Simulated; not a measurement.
# Mn2S2, r2SCAN with spin-orbit coupling: a self-consistent calculation at fixed positions

Program: an electronic-structure code (development build), plane waves with its own PAW datasets. The cell matches entry 1011351 of the Crystallography Open Database, at 1.001 times its volume per atom.

## Input

Lengths are in Å, energies in eV and positions fractional. Keys for the starting density, mixing and convergence are left out.

```yaml
crystal:
  lattice:
    - [2.620637, 5.241274, 2.620637]
    - [2.620637, 0.0, 2.620637]
    - [-2.620637, 0.0, 2.620637]
  atoms:
    - { symbol: Mn, position: [0.0, 0.0, 0.0], spin: 4.5, spin_axis: [-0.70711, 0.0, 0.70711] }
    - { symbol: Mn, position: [0.5, 0.0, 0.5], spin: -4.5, spin_axis: [-0.70711, 0.0, 0.70711] }
    - { symbol: S, position: [0.0, 0.5, 0.5] }
    - { symbol: S, position: [0.5, 0.5, 0.0] }
kpoints:
  mp_grid: { grid: [4, 6, 5], shift: [0.0, 0.0, 0.0] }
magnetization:
  noncollinear: true
  spin_orbit: true
scf:
  occupations: { method: gaussian, width: 0.0312 }
hamiltonian:
  pseudopotentials: { kind: paw_fr }
  xc: r2scan
basis:
  ecutwfc: 500
```

## Result

- Free energy: -9620.9172 eV per cell, -2405.2293 eV per atom (its zero depends on the PAW datasets)
- Energy extrapolated to zero smearing: -9620.9172 eV per cell
- Valence electrons: 42
- k-points at the start of the run: 42
- Spin: spinor wavefunctions
- Total spin moment of the cell: about (0.0, 0.0, 0.0) μB

Electrons near each atom are the smooth valence density's integral over a sphere (radii in Å: Mn 1.40, S 1.32). The spheres may overlap, only waves up to 11 Å⁻¹ are summed, and the values aren't ionic charges. The spin moments are the program's own, under a smooth weight round each atom that overlaps its neighbours', so an atom can show some of a neighbour's spin and they needn't add up to the total.

| Atom | Electrons | Spin moment (x, y, z), μB |
|---|---|---|
| Mn 1 | 13.87 | -2.97, 0.00, 2.97 |
| Mn 2 | 13.87 | 2.97, 0.00, -2.97 |
| S 3 | 5.47 | -0.06, 0.00, 0.06 |
| S 4 | 5.47 | 0.06, 0.00, -0.06 |

Long-wave Fourier components of the smooth valence density, as its integral over the cell times exp(-iG·r), in electrons:

| h k l | d, Å | Re | Im |
|---|---|---|---|
| 0 1 0 | 3.026 | 15.3 | 0.00 |
| 1 0 1 | 3.026 | 15.3 | 0.00 |
| 1 0 -1 | 3.026 | 15.3 | 0.00 |
| 2 1 0 | 3.026 | 15.3 | 0.00 |
| 1 1 1 | 2.621 | 23.0 | 0.00 |
| 1 1 -1 | 2.621 | 23.0 | 0.00 |
| 2 0 0 | 2.621 | 23.0 | 0.00 |
| 0 0 2 | 1.853 | 15.0 | 0.00 |
| 1 -1 1 | 1.853 | 15.0 | 0.00 |
| 1 -1 -1 | 1.853 | 15.0 | 0.00 |
| 2 2 0 | 1.853 | 15.0 | 0.00 |
| 3 1 1 | 1.853 | 15.0 | 0.00 |
| 3 1 -1 | 1.853 | 15.0 | 0.00 |
| 0 1 2 | 1.580 | 11.5 | 0.00 |

This state isn't known to be the ground state.
